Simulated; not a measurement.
# Rb4Mn2Na2O8, r2SCAN: a self-consistent calculation at fixed positions

Program: an electronic-structure code (development build), plane waves with its own PAW datasets. The cell is a slab in vacuum. It was generated, and needn't be a real material.

## Input

Lengths are in Å, energies in eV and positions fractional. Keys for the starting density, mixing and convergence are left out.

```yaml
crystal:
  lattice:
    - [8.388583, 0.0, 0.0]
    - [0.258012, 7.9334, 0.0]
    - [0.0, 0.0, 14.645731]
  atoms:
    - { symbol: Rb, position: [0.1592, 0.510427, 0.049976] }
    - { symbol: Rb, position: [0.710872, 0.491086, 0.022818] }
    - { symbol: Rb, position: [0.892852, 0.822227, 0.218608] }
    - { symbol: Rb, position: [0.483596, 0.178723, 0.154316] }
    - { symbol: Mn, position: [0.921167, 0.261968, 0.195167] }
    - { symbol: Mn, position: [0.454041, 0.732138, 0.174549] }
    - { symbol: Na, position: [0.129853, 0.011524, 0.080647] }
    - { symbol: Na, position: [0.729289, 0.973611, 0.003019] }
    - { symbol: O, position: [0.909233, 0.472641, 0.197053] }
    - { symbol: O, position: [0.457558, 0.52229, 0.167467] }
    - { symbol: O, position: [0.786697, 0.172642, 0.27206] }
    - { symbol: O, position: [0.586159, 0.81959, 0.098824] }
    - { symbol: O, position: [0.870383, 0.178652, 0.086787] }
    - { symbol: O, position: [0.270778, 0.815203, 0.146085] }
    - { symbol: O, position: [0.493363, 0.824141, 0.283143] }
    - { symbol: O, position: [0.104288, 0.180653, 0.217888] }
kpoints:
  mp_grid: { grid: [2, 3, 1], shift: [0.5, 0.5, 0.0] }
magnetization:
  spin_polarized: false
scf:
  occupations: { method: fermi_dirac, width: 0.0794 }
  lower_state_search: "off"
hamiltonian:
  pseudopotentials: { kind: paw }
  xc: r2scan
basis:
  ecutwfc: 500
```

## Result

- Free energy: -28445.8604 eV per cell, -1777.8663 eV per atom (its zero depends on the PAW datasets)
- Energy extrapolated to zero smearing: -28445.6528 eV per cell
- Valence electrons: 132
- k-points at the start of the run: 3
- Spin: not polarised

Electrons near each atom are the smooth valence density's integral over a sphere (radii in Å: Rb 1.40, Mn 1.40, Na 1.40, O 0.95). The spheres may overlap, only waves up to 11 Å⁻¹ are summed, and the values aren't ionic charges.

| Atom | Electrons |
|---|---|
| Rb 1 | 7.45 |
| Rb 2 | 7.46 |
| Rb 3 | 7.45 |
| Rb 4 | 7.45 |
| Mn 5 | 16.89 |
| Mn 6 | 16.85 |
| Na 7 | 8.35 |
| Na 8 | 8.27 |
| O 9 | 5.66 |
| O 10 | 5.67 |
| O 11 | 5.54 |
| O 12 | 5.66 |
| O 13 | 5.64 |
| O 14 | 5.67 |
| O 15 | 5.49 |
| O 16 | 5.63 |

Long-wave Fourier components of the smooth valence density, as its integral over the cell times exp(-iG·r), in electrons:

| h k l | d, Å | Re | Im |
|---|---|---|---|
| 0 0 1 | 14.646 | 68.6 | -90.8 |
| 1 0 0 | 8.384 | 1.81 | 15.0 |
| 0 1 0 | 7.933 | 9.12 | 0.77 |
| 0 0 2 | 7.323 | -23.3 | -67.3 |
| 1 0 1 | 7.276 | 6.62 | 5.15 |
| 1 0 -1 | 7.276 | -5.22 | 7.79 |
| 0 1 1 | 6.976 | 2.07 | -4.25 |
| 0 1 -1 | 6.976 | 3.60 | 7.93 |
| 1 1 0 | 5.858 | 15.9 | -31.1 |
| 1 -1 0 | 5.671 | -11.2 | 36.7 |
| 1 0 2 | 5.515 | -6.78 | 1.85 |
| 1 0 -2 | 5.515 | 3.69 | 0.32 |
| 1 1 1 | 5.439 | -22.1 | -24.1 |
| 1 1 -1 | 5.439 | 37.0 | 3.12 |

This state isn't known to be the ground state.
